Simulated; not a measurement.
# Ca2C2O6, PBEsol: a self-consistent calculation at fixed positions

Program: an electronic-structure code (development build), plane waves with its own PAW datasets. The cell is strained, with displaced atoms. It was generated, and needn't be a real material.

## Input

Lengths are in Å, energies in eV and positions fractional. Keys for the starting density, mixing and convergence are left out.

```yaml
crystal:
  lattice:
    - [2.551095, 4.459584, 0.006355]
    - [-2.427144, 4.388021, 0.067511]
    - [-0.112148, -2.899808, 5.700864]
  atoms:
    - { symbol: Ca, position: [0.000342, 0.023487, 0.026196] }
    - { symbol: Ca, position: [0.507753, 0.507813, 0.512157] }
    - { symbol: C, position: [0.249826, 0.242761, 0.744335] }
    - { symbol: C, position: [0.770701, 0.719832, 0.249919] }
    - { symbol: O, position: [0.493836, 0.002666, 0.748043] }
    - { symbol: O, position: [0.228777, 0.521936, 0.74608] }
    - { symbol: O, position: [0.993248, 0.241749, 0.746956] }
    - { symbol: O, position: [0.510453, 0.997264, 0.240965] }
    - { symbol: O, position: [0.717184, 0.510788, 0.241425] }
    - { symbol: O, position: [0.00228, 0.769514, 0.242617] }
kpoints:
  mp_grid: { grid: [4, 4, 3], shift: [0.5, 0.0, 0.5] }
magnetization:
  spin_polarized: false
scf:
  occupations: { method: fermi_dirac }
  lower_state_search: "off"
hamiltonian:
  pseudopotentials: { kind: paw }
  xc: pbesol
basis:
  ecutwfc: 420
```

## Result

- Free energy: -7452.4460 eV per cell, -745.2446 eV per atom (its zero depends on the PAW datasets)
- Energy extrapolated to zero smearing: -7452.4460 eV per cell
- Valence electrons: 64
- k-points at the start of the run: 24
- Spin: not polarised

Electrons near each atom are the smooth valence density's integral over a sphere (radii in Å: Ca 1.40, C 1.06, O 0.95). The spheres may overlap, only waves up to 11 Å⁻¹ are summed, and the values aren't ionic charges.

| Atom | Electrons |
|---|---|
| Ca 1 | 8.54 |
| Ca 2 | 8.50 |
| C 3 | 5.96 |
| C 4 | 5.93 |
| O 5 | 6.08 |
| O 6 | 5.87 |
| O 7 | 5.91 |
| O 8 | 5.90 |
| O 9 | 6.10 |
| O 10 | 5.87 |

Long-wave Fourier components of the smooth valence density, as the integral over the cell of the density times exp(-iG·r), in electrons:

| h k l | d, Å | Re | Im |
|---|---|---|---|
| 0 0 1 | 5.723 | 0.38 | -0.64 |
| 1 1 -1 | 4.264 | -0.46 | 1.10 |
| 1 0 0 | 4.240 | 0.00 | 0.48 |
| 0 1 0 | 4.186 | 0.60 | 0.31 |
| 1 1 0 | 3.959 | 0.09 | -1.72 |
| 1 0 -1 | 3.930 | -2.03 | 0.29 |
| 0 1 -1 | 3.788 | -1.35 | 0.57 |
| 0 1 1 | 3.079 | 24.2 | -1.96 |
| 1 1 -2 | 3.054 | 22.7 | 0.77 |
| 1 0 1 | 3.049 | 24.3 | 0.07 |
| 0 0 2 | 2.862 | -19.5 | -4.60 |
| 1 1 1 | 2.736 | 0.00 | -1.52 |
| 1 0 -2 | 2.723 | -0.29 | 0.88 |
| 0 1 -2 | 2.641 | -0.75 | -0.38 |

This state isn't known to be the ground state.
